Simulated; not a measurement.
# Ta, PBE with spin-orbit coupling: a self-consistent calculation at fixed positions

Program: an electronic-structure code (development build), plane waves with its own PAW datasets. The cell matches entry 1541266 of the Crystallography Open Database, at 0.975 times its volume per atom.

## Input

Lengths are in Å, energies in eV and positions fractional. Keys for the starting density, mixing and convergence are left out.

```yaml
crystal:
  lattice:
    - [-1.637499, 1.637499, 1.637499]
    - [1.637499, -1.637499, 1.637499]
    - [1.637499, 1.637499, -1.637499]
  atoms:
    - { symbol: Ta, position: [0.0, 0.0, 0.0] }
kpoints:
  mp_grid: { grid: [8, 8, 8], shift: [0.0, 0.0, 0.0] }
magnetization:
  noncollinear: true
  spin_orbit: true
scf:
  occupations: { method: fermi_dirac }
hamiltonian:
  pseudopotentials: { kind: paw_fr }
  xc: pbe
basis:
  ecutwfc: 420
```

## Result

- Free energy: -9954.8374 eV per cell, -9954.8374 eV per atom (its zero depends on the PAW datasets)
- Energy extrapolated to zero smearing: -9954.8205 eV per cell
- Valence electrons: 13
- k-points at the start of the run: 29
- Spin: spinor wavefunctions, with every site's spin moment under 0.01 μB

Electrons near each atom are the smooth valence density's integral over a sphere (radii in Å: Ta 1.40). The spheres may overlap, only waves up to 11 Å⁻¹ are summed, and the values aren't ionic charges.

| Atom | Electrons |
|---|---|
| Ta 1 | 11.44 |

Long-wave Fourier components of the smooth valence density, as its integral over the cell times exp(-iG·r), in electrons:

| h k l | d, Å | Re | Im |
|---|---|---|---|
| 0 0 1 | 2.316 | 4.52 | 0.00 |
| 0 1 0 | 2.316 | 4.52 | 0.00 |
| 0 1 -1 | 2.316 | 4.52 | 0.00 |
| 1 0 0 | 2.316 | 4.52 | 0.00 |
| 1 0 -1 | 2.316 | 4.52 | 0.00 |
| 1 -1 0 | 2.316 | 4.52 | 0.00 |
| 1 1 -1 | 1.637 | 2.10 | 0.00 |
| 1 -1 1 | 1.637 | 2.10 | 0.00 |
| 1 -1 -1 | 1.637 | 2.10 | 0.00 |
| 0 1 1 | 1.337 | 0.95 | 0.00 |
| 0 1 -2 | 1.337 | 0.95 | 0.00 |
| 0 2 -1 | 1.337 | 0.95 | 0.00 |
| 1 0 1 | 1.337 | 0.95 | 0.00 |
| 1 0 -2 | 1.337 | 0.95 | 0.00 |

This state isn't known to be the ground state.
